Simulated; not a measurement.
# IrP, r2SCAN +U: a self-consistent calculation at fixed positions

Program: an electronic-structure code (development build), plane waves with its own PAW datasets. The cell is a known structure type with other elements put in, at an estimated volume. It was generated, and needn't be a real material.

## Input

Lengths are in Å, energies in eV and positions fractional. Keys for the starting density, mixing and convergence are left out.

```yaml
crystal:
  lattice:
    - [0.0, 2.55888071, 2.55888071]
    - [2.55888071, 0.0, 2.55888071]
    - [2.55888071, 2.55888071, 0.0]
  atoms:
    - { symbol: Ir, position: [0.0, 0.0, 0.0], spin: 4.0 }
    - { symbol: P, position: [0.5, 0.5, 0.5] }
kpoints:
  mp_grid: { grid: [6, 6, 6], shift: [0.0, 0.0, 0.0] }
magnetization:
  spin_polarized: true
scf:
  occupations: { method: fermi_dirac }
hamiltonian:
  pseudopotentials: { kind: paw }
  xc: r2scan
  hubbard:
    projectors: all-electron-ortho-atomic
    sites: [{ species: Ir, l: d, u_eff: 3.96 }]
basis:
  ecutwfc: 500
```

## Result

- Free energy: -12704.8301 eV per cell, -6352.4151 eV per atom (its zero depends on the PAW datasets)
- Energy extrapolated to zero smearing: -12704.8056 eV per cell
- Valence electrons: 22
- k-points at the start of the run: 16
- Spin: collinear, with every site's spin moment under 0.01 μB

Electrons near each atom are the smooth valence density's integral over a sphere (radii in Å: Ir 1.40, P 1.39). The spheres may overlap, only waves up to 11 Å⁻¹ are summed, and the values aren't ionic charges.

| Atom | Electrons |
|---|---|
| Ir 1 | 15.99 |
| P 2 | 4.57 |

Eigenvalues of the Hubbard occupation matrices (spin up; spin down):

- Ir 1 5d: 0.60 0.60 0.95 0.95 0.95; 0.60 0.60 0.95 0.95 0.95

Long-wave Fourier components of the smooth valence density, as its integral over the cell times exp(-iG·r), in electrons:

| h k l | d, Å | Re | Im |
|---|---|---|---|
| 0 0 1 | 2.955 | 8.24 | 0.00 |
| 0 1 0 | 2.955 | 8.24 | 0.00 |
| 1 0 0 | 2.955 | 8.24 | 0.00 |
| 1 1 1 | 2.955 | 8.24 | 0.00 |
| 0 1 1 | 2.559 | 9.41 | 0.00 |
| 1 0 1 | 2.559 | 9.41 | 0.00 |
| 1 1 0 | 2.559 | 9.41 | 0.00 |
| 0 1 -1 | 1.809 | 4.76 | 0.00 |
| 1 0 -1 | 1.809 | 4.76 | 0.00 |
| 1 1 2 | 1.809 | 4.76 | 0.00 |
| 1 -1 0 | 1.809 | 4.76 | 0.00 |
| 1 2 1 | 1.809 | 4.76 | 0.00 |
| 2 1 1 | 1.809 | 4.76 | 0.00 |
| 0 1 2 | 1.543 | 3.29 | 0.00 |

This state isn't known to be the ground state.
